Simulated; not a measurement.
# BiAgRb2Cl6, r2SCAN: a self-consistent calculation at fixed positions

Program: an electronic-structure code (development build), plane waves with its own PAW datasets. The cell is a known structure type with other elements put in, then strained and with its atoms displaced. It was generated, and needn't be a real material.

## Input

Lengths are in Å, energies in eV and positions fractional. Keys for the starting density, mixing and convergence are left out.

```yaml
crystal:
  lattice:
    - [0.001046, 5.340072, 5.31864]
    - [5.267917, -0.001329, 5.321015]
    - [5.296071, 5.370602, -0.029484]
  atoms:
    - { symbol: Bi, position: [0.990472, 0.009747, 0.005422] }
    - { symbol: Ag, position: [0.507554, 0.481407, 0.49887] }
    - { symbol: Rb, position: [0.278213, 0.214047, 0.234573] }
    - { symbol: Rb, position: [0.733297, 0.76244, 0.757205] }
    - { symbol: Cl, position: [0.27931, 0.75201, 0.239232] }
    - { symbol: Cl, position: [0.261385, 0.776258, 0.740922] }
    - { symbol: Cl, position: [0.744912, 0.245275, 0.764407] }
    - { symbol: Cl, position: [0.767431, 0.257471, 0.225037] }
    - { symbol: Cl, position: [0.243791, 0.243831, 0.766398] }
    - { symbol: Cl, position: [0.730862, 0.778376, 0.230824] }
kpoints:
  mp_grid: { grid: [3, 3, 3], shift: [0.0, 0.5, 0.0] }
magnetization:
  spin_polarized: false
scf:
  occupations: { method: gaussian, width: 0.089 }
  lower_state_search: "off"
hamiltonian:
  pseudopotentials: { kind: paw }
  xc: r2scan
basis:
  ecutwfc: 500
```

## Result

- Free energy: -33086.9938 eV per cell, -3308.6994 eV per atom (its zero depends on the PAW datasets)
- Energy extrapolated to zero smearing: -33086.9938 eV per cell
- Valence electrons: 94
- k-points at the start of the run: 14
- Spin: not polarised

Electrons near each atom are the smooth valence density's integral over a sphere (radii in Å: Bi 1.40, Ag 1.40, Rb 1.40, Cl 1.28). The spheres may overlap, only waves up to 11 Å⁻¹ are summed, and the values aren't ionic charges.

| Atom | Electrons |
|---|---|
| Bi 1 | 12.69 |
| Ag 2 | 17.89 |
| Rb 3 | 7.43 |
| Rb 4 | 7.43 |
| Cl 5 | 6.23 |
| Cl 6 | 6.24 |
| Cl 7 | 6.24 |
| Cl 8 | 6.30 |
| Cl 9 | 6.26 |
| Cl 10 | 6.24 |

Long-wave Fourier components of the smooth valence density, as its integral over the cell times exp(-iG·r), in electrons:

| h k l | d, Å | Re | Im |
|---|---|---|---|
| 0 0 1 | 6.181 | -0.74 | -0.44 |
| 0 1 0 | 6.138 | -0.15 | -2.63 |
| 1 1 1 | 6.136 | -5.86 | -1.83 |
| 1 0 0 | 6.134 | -8.26 | 1.54 |
| 1 0 1 | 5.356 | 26.1 | 1.98 |
| 1 1 0 | 5.334 | 25.8 | -2.52 |
| 0 1 1 | 5.281 | 26.3 | -1.11 |
| 0 1 -1 | 3.791 | 25.4 | 0.45 |
| 1 1 2 | 3.771 | 25.1 | 2.40 |
| 2 1 1 | 3.768 | 25.4 | -0.18 |
| 1 0 -1 | 3.763 | 25.0 | 0.03 |
| 1 -1 0 | 3.750 | 24.4 | -0.36 |
| 1 2 1 | 3.744 | 24.8 | 4.88 |
| 1 0 2 | 3.236 | -2.65 | 0.69 |

This state isn't known to be the ground state.
